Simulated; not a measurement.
# Fe2Cl4, a composed functional +U: a self-consistent calculation at fixed positions

Program: an electronic-structure code (development build), plane waves with its own PAW datasets. The cell is a known structure type with other elements put in, at an estimated volume. It was generated, and needn't be a real material.

## Input

Lengths are in Å, energies in eV and positions fractional. Keys for the starting density, mixing and convergence are left out.

```yaml
crystal:
  lattice:
    - [3.458629, 1.666663, 0.0]
    - [3.340924, -3.333324, -5.87871]
    - [-0.117705, 1.666663, -5.87871]
  atoms:
    - { symbol: Fe, position: [0.0, 0.0, 0.0], spin: 4.0 }
    - { symbol: Fe, position: [0.5, 0.5, 0.5], spin: 4.0 }
    - { symbol: Cl, position: [0.47381, 0.74498, 0.01615], spin: 0.0 }
    - { symbol: Cl, position: [0.97381, 0.24498, 0.51615], spin: 0.0 }
    - { symbol: Cl, position: [0.02619, 0.75502, 0.48385], spin: 0.0 }
    - { symbol: Cl, position: [0.52619, 0.25502, 0.98385], spin: 0.0 }
kpoints:
  mp_grid: { grid: [5, 3, 4], shift: [0.0, 0.5, 0.5] }
magnetization:
  spin_polarized: true
scf:
  occupations: { method: fermi_dirac }
hamiltonian:
  pseudopotentials: { kind: paw }
  xc:
    exchange: { pbe: { weight: 1.0, kappa: 0.501, mu: 0.1545 } }
    correlation: pbe
  hubbard:
    projectors: all-electron-ortho-atomic
    sites: [{ species: Fe, l: d, u_eff: 5.95 }]
basis:
  ecutwfc: 420
```

## Result

- Free energy: -13159.5849 eV per cell, -2193.2641 eV per atom (its zero depends on the PAW datasets)
- Energy extrapolated to zero smearing: -13159.5849 eV per cell
- Valence electrons: 60
- k-points at the start of the run: 30
- Spin: collinear
- Total spin moment of the cell: about 8.0 μB

Electrons near each atom are the smooth valence density's integral over a sphere (radii in Å: Fe 1.40, Cl 1.28). The spheres may overlap, only waves up to 11 Å⁻¹ are summed, and the values aren't ionic charges. The spin moments are the program's own, from other spheres that don't overlap.

| Atom | Electrons | Spin moment, μB |
|---|---|---|
| Fe 1 | 15.28 | 3.51 |
| Fe 2 | 15.28 | 3.51 |
| Cl 3 | 6.29 | 0.07 |
| Cl 4 | 6.29 | 0.07 |
| Cl 5 | 6.29 | 0.07 |
| Cl 6 | 6.29 | 0.07 |

Long-wave Fourier components of the smooth valence density, as the integral over the cell of the density times exp(-iG·r), in electrons:

| h k l | d, Å | Re | Im |
|---|---|---|---|
| 0 1 1 | 5.879 | 30.1 | 0.00 |
| 1 1 0 | 3.458 | 27.4 | 0.00 |
| 1 0 -1 | 3.007 | 9.16 | 0.00 |
| 1 2 1 | 2.955 | 35.9 | 0.00 |
| 0 2 2 | 2.939 | 9.03 | 0.00 |
| 1 -1 0 | 2.915 | 20.2 | 0.00 |
| 0 1 -1 | 2.915 | 20.2 | 0.00 |
| 1 0 1 | 2.903 | 8.64 | 0.00 |
| 0 2 0 | 2.903 | 8.63 | 0.00 |
| 0 0 2 | 2.394 | 28.6 | 0.00 |
| 1 -2 -1 | 2.394 | 28.6 | 0.00 |
| 1 1 2 | 2.374 | 19.2 | 0.00 |
| 0 3 1 | 2.374 | 19.2 | 0.00 |
| 1 -1 -2 | 2.262 | 16.0 | 0.00 |

This state isn't known to be the ground state.
